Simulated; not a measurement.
# Ga2Na2P4K4, r2SCAN: a self-consistent calculation at fixed positions

Program: an electronic-structure code (development build), plane waves with its own PAW datasets. The cell is strained, with displaced atoms. It was generated, and needn't be a real material.

## Input

Lengths are in Å, energies in eV and positions fractional. Keys for the starting density, mixing and convergence are left out.

```yaml
crystal:
  lattice:
    - [0.011763, -0.235898, 6.456856]
    - [6.320935, -0.018552, 0.012153]
    - [3.13426, 7.351483, -3.489353]
  atoms:
    - { symbol: Ga, position: [0.764153, 0.492929, 0.015446] }
    - { symbol: Ga, position: [0.213111, 0.483904, 0.994143] }
    - { symbol: Na, position: [0.213727, 0.033005, 0.968659] }
    - { symbol: Na, position: [0.774748, 0.013553, 0.003702] }
    - { symbol: P, position: [0.619938, 0.58136, 0.186775] }
    - { symbol: P, position: [0.395701, 0.416126, 0.815036] }
    - { symbol: P, position: [0.9742, 0.762312, 0.861728] }
    - { symbol: P, position: [0.127671, 0.196868, 0.191271] }
    - { symbol: K, position: [0.840104, 0.394013, 0.640099] }
    - { symbol: K, position: [0.112765, 0.572451, 0.327324] }
    - { symbol: K, position: [0.654427, 0.096684, 0.321769] }
    - { symbol: K, position: [0.360556, 0.922576, 0.650652] }
kpoints:
  mp_grid: { grid: [3, 3, 3], shift: [0.0, 0.5, 0.5] }
magnetization:
  spin_polarized: false
scf:
  occupations: { method: fermi_dirac, width: 0.0166 }
  lower_state_search: "off"
hamiltonian:
  pseudopotentials: { kind: paw }
  xc: r2scan
basis:
  ecutwfc: 500
```

## Result

- Free energy: -19768.5496 eV per cell, -1647.3791 eV per atom (its zero depends on the PAW datasets)
- Energy extrapolated to zero smearing: -19768.5496 eV per cell
- Valence electrons: 100
- k-points at the start of the run: 14
- Spin: not polarised

Electrons near each atom are the smooth valence density's integral over a sphere (radii in Å: Ga 1.40, Na 1.40, P 1.39, K 1.40). The spheres may overlap, only waves up to 11 Å⁻¹ are summed, and the values aren't ionic charges.

| Atom | Electrons |
|---|---|
| Ga 1 | 12.23 |
| Ga 2 | 12.70 |
| Na 3 | 8.49 |
| Na 4 | 8.39 |
| P 5 | 4.57 |
| P 6 | 4.51 |
| P 7 | 4.96 |
| P 8 | 4.65 |
| K 9 | 7.85 |
| K 10 | 7.92 |
| K 11 | 7.91 |
| K 12 | 7.86 |

Long-wave Fourier components of the smooth valence density, as the integral over the cell of the density times exp(-iG·r), in electrons:

| h k l | d, Å | Re | Im |
|---|---|---|---|
| 0 0 1 | 7.228 | 31.7 | -1.71 |
| 1 0 -1 | 6.053 | 1.33 | 0.38 |
| 0 1 0 | 5.803 | -12.4 | -5.87 |
| 0 1 1 | 5.780 | -11.7 | 0.74 |
| 1 0 0 | 5.731 | 8.00 | 0.24 |
| 1 1 0 | 4.520 | -4.95 | -0.88 |
| 1 -1 -1 | 4.505 | 8.29 | 0.14 |
| 1 0 -2 | 4.002 | 0.68 | -1.93 |
| 1 1 -1 | 3.932 | -10.7 | -0.28 |
| 1 -1 -2 | 3.907 | 8.38 | -1.83 |
| 0 1 -1 | 3.842 | -4.92 | -3.94 |
| 0 1 2 | 3.822 | -6.61 | 0.63 |
| 1 -1 0 | 3.744 | -12.9 | -1.94 |
| 1 1 1 | 3.740 | 10.2 | 4.93 |

This state isn't known to be the ground state.
